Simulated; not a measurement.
# Se4GeCdCu2, PBE with spin-orbit coupling: a self-consistent calculation at fixed positions

Program: an electronic-structure code (development build), plane waves with its own PAW datasets. The cell is a known structure type with other elements put in, then strained and with its atoms displaced. It was generated, and needn't be a real material.

## Input

Lengths are in Å, energies in eV and positions fractional. Keys for the starting density, mixing and convergence are left out.

```yaml
crystal:
  lattice:
    - [0.002101, 5.810723, 0.014006]
    - [5.795769, 0.002101, 0.022643]
    - [2.876804, 2.892722, -5.664898]
  atoms:
    - { symbol: Se, position: [0.37678, 0.384662, 0.765617] }
    - { symbol: Se, position: [0.621492, 0.069535, 0.297898] }
    - { symbol: Se, position: [0.900987, 0.877161, 0.760022] }
    - { symbol: Se, position: [0.068884, 0.57557, 0.302739] }
    - { symbol: Ge, position: [0.45564, 0.495294, 0.006329] }
    - { symbol: Cd, position: [0.015933, 0.065972, 0.967875] }
    - { symbol: Cu, position: [0.720515, 0.195968, 0.5463], spin: 1, spin_axis: [0.41209, 0.41437, -0.81147] }
    - { symbol: Cu, position: [0.213051, 0.79148, 0.498058], spin: 1, spin_axis: [0.41209, 0.41437, -0.81147] }
kpoints:
  mp_grid: { grid: [4, 4, 3], shift: [0.0, 0.5, 0.5] }
magnetization:
  noncollinear: true
  spin_orbit: true
scf:
  occupations: { method: fermi_dirac }
hamiltonian:
  pseudopotentials: { kind: paw_fr }
  xc: pbe
basis:
  ecutwfc: 420
```

## Result

- Free energy: -47680.8794 eV per cell, -5960.1099 eV per atom (its zero depends on the PAW datasets)
- Energy extrapolated to zero smearing: -47680.8451 eV per cell
- Valence electrons: 136
- k-points at the start of the run: 48
- Spin: spinor wavefunctions, with every site's spin moment under 0.01 μB

Electrons near each atom are the smooth valence density's integral over a sphere (radii in Å: Se 1.40, Ge 1.40, Cd 1.40, Cu 1.40). The spheres may overlap, only waves up to 11 Å⁻¹ are summed, and the values aren't ionic charges.

| Atom | Electrons |
|---|---|
| Se 1 | 15.34 |
| Se 2 | 15.06 |
| Se 3 | 15.22 |
| Se 4 | 15.00 |
| Ge 5 | 12.79 |
| Cd 6 | 19.05 |
| Cu 7 | 18.56 |
| Cu 8 | 18.62 |

Long-wave Fourier components of the smooth valence density, as its integral over the cell times exp(-iG·r), in electrons:

| h k l | d, Å | Re | Im |
|---|---|---|---|
| 0 0 1 | 5.683 | -11.3 | 9.02 |
| 1 0 0 | 5.184 | 10.3 | -2.64 |
| 0 1 0 | 5.179 | 13.7 | -5.89 |
| 1 0 1 | 5.164 | 3.32 | -3.78 |
| 0 1 1 | 5.147 | -0.50 | -4.30 |
| 1 1 1 | 4.105 | -6.62 | 4.83 |
| 1 -1 0 | 4.102 | -4.18 | 4.71 |
| 1 1 0 | 3.342 | 42.1 | 46.2 |
| 1 -1 1 | 3.329 | 62.4 | 53.3 |
| 1 -1 -1 | 3.323 | 57.0 | -31.8 |
| 1 1 2 | 3.314 | 45.1 | -45.2 |
| 0 1 -1 | 3.183 | -11.3 | -11.0 |
| 1 0 -1 | 3.181 | 2.10 | -6.31 |
| 1 0 2 | 3.167 | 9.91 | 1.27 |

This state isn't known to be the ground state.
